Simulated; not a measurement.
# LuCu5, PBEsol with spin-orbit coupling: a self-consistent calculation at fixed positions

Program: an electronic-structure code (development build), plane waves with its own PAW datasets. The cell is strained, with displaced atoms. It was generated, and needn't be a real material.

## Input

Lengths are in Å, energies in eV and positions fractional. Keys for the starting density, mixing and convergence are left out.

```yaml
crystal:
  lattice:
    - [-0.052115, 3.591236, 3.641622]
    - [3.553446, -0.010768, 3.600274]
    - [3.544142, 3.540585, -0.001464]
  atoms:
    - { symbol: Lu, position: [0.006083, 0.963715, 0.011184] }
    - { symbol: Cu, position: [0.655739, 0.577075, 0.645314], spin: 1, spin_axis: [0.70746, 0.70675, -0.00029] }
    - { symbol: Cu, position: [0.149055, 0.613659, 0.618727], spin: 1, spin_axis: [0.70746, 0.70675, -0.00029] }
    - { symbol: Cu, position: [0.59558, 0.649525, 0.119606], spin: 1, spin_axis: [0.70746, 0.70675, -0.00029] }
    - { symbol: Cu, position: [0.618753, 0.109326, 0.669627], spin: 1, spin_axis: [0.70746, 0.70675, -0.00029] }
    - { symbol: Cu, position: [0.22614, 0.255547, 0.260602], spin: 1, spin_axis: [0.70746, 0.70675, -0.00029] }
kpoints:
  mp_grid: { grid: [4, 4, 5], shift: [0.5, 0.5, 0.0] }
magnetization:
  noncollinear: true
  spin_orbit: true
scf:
  occupations: { method: fermi_dirac }
hamiltonian:
  pseudopotentials: { kind: paw_fr }
  xc: pbesol
basis:
  ecutwfc: 420
```

## Result

- Free energy: -47574.2707 eV per cell, -7929.0451 eV per atom (its zero depends on the PAW datasets)
- Energy extrapolated to zero smearing: -47574.2198 eV per cell
- Valence electrons: 120
- k-points at the start of the run: 80
- Spin: spinor wavefunctions, with every site's spin moment under 0.01 μB

Electrons near each atom are the smooth valence density's integral over a sphere (radii in Å: Lu 1.40, Cu 1.40). The spheres may overlap, only waves up to 11 Å⁻¹ are summed, and the values aren't ionic charges.

| Atom | Electrons |
|---|---|
| Lu 1 | 22.84 |
| Cu 2 | 18.68 |
| Cu 3 | 18.62 |
| Cu 4 | 18.67 |
| Cu 5 | 18.67 |
| Cu 6 | 18.25 |

Long-wave Fourier components of the smooth valence density, as the integral over the cell of the density times exp(-iG·r), in electrons:

| h k l | d, Å | Re | Im |
|---|---|---|---|
| 1 0 0 | 4.200 | -2.50 | 3.80 |
| 0 1 0 | 4.136 | -4.94 | 9.35 |
| 0 0 1 | 4.121 | 0.88 | 9.47 |
| 1 1 1 | 4.119 | -5.08 | -3.10 |
| 1 1 0 | 3.621 | 4.23 | 1.66 |
| 0 1 1 | 3.574 | 12.2 | 4.52 |
| 1 0 1 | 3.571 | -7.28 | -2.56 |
| 1 0 -1 | 2.559 | 28.3 | 7.25 |
| 2 1 1 | 2.557 | 28.6 | 11.2 |
| 1 -1 0 | 2.548 | 26.0 | 0.27 |
| 1 2 1 | 2.529 | 28.2 | 1.50 |
| 0 1 -1 | 2.529 | 28.0 | 8.44 |
| 1 1 2 | 2.505 | 27.5 | -4.31 |
| 2 1 0 | 2.196 | 29.6 | 28.3 |

This state isn't known to be the ground state.
